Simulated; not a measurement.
# Sr2MnO4, r2SCAN +U: a self-consistent calculation at fixed positions

Program: an electronic-structure code (development build), plane waves with its own PAW datasets. The cell is strained, with displaced atoms. It was generated, and needn't be a real material.

## Input

Lengths are in Å, energies in eV and positions fractional. Keys for the starting density, mixing and convergence are left out.

```yaml
crystal:
  lattice:
    - [-0.011565, 3.706404, 1.7e-05]
    - [3.714299, -0.011565, -0.033408]
    - [1.906486, 1.847391, -6.136136]
  atoms:
    - { symbol: Sr, position: [0.355978, 0.346267, 0.271623] }
    - { symbol: Sr, position: [0.638181, 0.67405, 0.692881] }
    - { symbol: Mn, position: [0.005126, 0.984613, 0.993772] }
    - { symbol: O, position: [0.462572, 0.994486, 0.014743] }
    - { symbol: O, position: [0.984609, 0.490143, 0.000754] }
    - { symbol: O, position: [0.151805, 0.150246, 0.679153] }
    - { symbol: O, position: [0.820817, 0.857514, 0.328693] }
kpoints:
  mp_grid: { grid: [5, 5, 3], shift: [0.5, 0.0, 0.0] }
magnetization:
  spin_polarized: true
scf:
  occupations: { method: cold, width: 0.1017 }
hamiltonian:
  pseudopotentials: { kind: paw }
  xc: r2scan
  hubbard:
    projectors: all-electron-ortho-atomic
    sites: [{ species: Mn, l: d, u_eff: 6.13 }]
basis:
  ecutwfc: 500
```

## Result

- Free energy: -13292.9028 eV per cell, -1898.9861 eV per atom (its zero depends on the PAW datasets)
- Energy extrapolated to zero smearing: -13292.9028 eV per cell
- Valence electrons: 59
- k-points at the start of the run: 38
- Spin: collinear
- Total spin moment of the cell: about 3.0 μB

Electrons near each atom are the smooth valence density's integral over a sphere (radii in Å: Sr 1.40, Mn 1.40, O 0.95). The spheres may overlap, only waves up to 11 Å⁻¹ are summed, and the values aren't ionic charges. The spin moments are the program's own, from other spheres that don't overlap.

| Atom | Electrons | Spin moment, μB |
|---|---|---|
| Sr 1 | 8.25 | 0.00 |
| Sr 2 | 8.23 | 0.00 |
| Mn 3 | 15.99 | 2.79 |
| O 4 | 5.89 | -0.07 |
| O 5 | 5.87 | -0.06 |
| O 6 | 5.71 | -0.11 |
| O 7 | 5.71 | -0.13 |

Eigenvalues of the Hubbard occupation matrices (spin up; spin down):

- Mn 3 3d: 0.51 0.64 0.99 0.99 1.00; 0.09 0.10 0.11 0.25 0.26

Long-wave Fourier components of the smooth valence density, as the integral over the cell of the density times exp(-iG·r), in electrons:

| h k l | d, Å | Re | Im |
|---|---|---|---|
| 0 0 1 | 6.119 | 15.6 | -0.37 |
| 0 1 1 | 3.572 | 7.38 | 0.33 |
| 1 0 1 | 3.547 | 9.84 | -0.72 |
| 1 0 0 | 3.547 | 9.12 | -0.74 |
| 0 1 0 | 3.536 | 11.3 | 1.17 |
| 0 0 2 | 3.059 | 5.55 | -1.65 |
| 0 1 2 | 2.771 | 7.97 | 2.61 |
| 1 0 2 | 2.743 | 8.47 | 2.13 |
| 1 0 -1 | 2.743 | 8.75 | -3.31 |
| 0 1 -1 | 2.722 | 8.84 | -0.58 |
| 1 -1 0 | 2.632 | 17.0 | -0.66 |
| 1 1 1 | 2.615 | 17.1 | 0.40 |
| 1 -1 -1 | 2.429 | -3.90 | -3.33 |
| 1 1 2 | 2.416 | -4.02 | 0.11 |

This state isn't known to be the ground state.
